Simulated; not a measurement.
# Fe2Ni2, r2SCAN: a self-consistent calculation at fixed positions

Program: an electronic-structure code (development build), plane waves with its own PAW datasets. The cell is strained, with displaced atoms. It was generated, and needn't be a real material.

## Input

Lengths are in Å, energies in eV and positions fractional. Keys for the starting density, mixing and convergence are left out.

```yaml
crystal:
  lattice:
    - [2.620624, -0.059439, -3.602138]
    - [-0.028396, 2.512176, 0.021952]
    - [2.653875, 0.002647, 3.625651]
  atoms:
    - { symbol: Fe, position: [0.963524, 0.969562, 0.016596] }
    - { symbol: Fe, position: [0.480406, 0.99693, 0.488095] }
    - { symbol: Ni, position: [0.013249, 0.420892, 0.537064] }
    - { symbol: Ni, position: [0.479042, 0.546206, 0.008193] }
kpoints:
  mp_grid: { grid: [4, 7, 4], shift: [0.0, 0.5, 0.0] }
magnetization:
  spin_polarized: false
scf:
  occupations: { method: fermi_dirac, width: 0.0309 }
  lower_state_search: "off"
hamiltonian:
  pseudopotentials: { kind: paw }
  xc: r2scan
basis:
  ecutwfc: 500
```

## Result

- Free energy: -20659.1756 eV per cell, -5164.7939 eV per atom (its zero depends on the PAW datasets)
- Energy extrapolated to zero smearing: -20659.1590 eV per cell
- Valence electrons: 68
- k-points at the start of the run: 58
- Spin: not polarised

Electrons near each atom are the smooth valence density's integral over a sphere (radii in Å: Fe 1.40, Ni 1.38). The spheres may overlap, only waves up to 11 Å⁻¹ are summed, and the values aren't ionic charges.

| Atom | Electrons |
|---|---|
| Fe 1 | 15.79 |
| Fe 2 | 15.79 |
| Ni 3 | 17.81 |
| Ni 4 | 17.83 |

Long-wave Fourier components of the smooth valence density, as its integral over the cell times exp(-iG·r), in electrons:

| h k l | d, Å | Re | Im |
|---|---|---|---|
| 0 0 1 | 4.279 | 0.36 | 0.39 |
| 1 0 0 | 4.241 | -0.17 | -1.93 |
| 1 0 -1 | 3.613 | -4.63 | -0.16 |
| 1 0 1 | 2.637 | -3.98 | 6.34 |
| 0 1 0 | 2.511 | -2.53 | -0.22 |
| 1 0 -2 | 2.199 | -1.36 | 5.69 |
| 1 -1 0 | 2.188 | 0.90 | 10.2 |
| 2 0 -1 | 2.183 | -1.79 | 6.01 |
| 0 1 -1 | 2.173 | -2.91 | 13.2 |
| 0 1 1 | 2.159 | 0.26 | 6.58 |
| 0 0 2 | 2.139 | 38.3 | -6.60 |
| 1 1 0 | 2.135 | 0.11 | -3.83 |
| 2 0 0 | 2.120 | 37.8 | 7.08 |
| 1 -1 -1 | 2.079 | 37.0 | 2.72 |

This state isn't known to be the ground state.
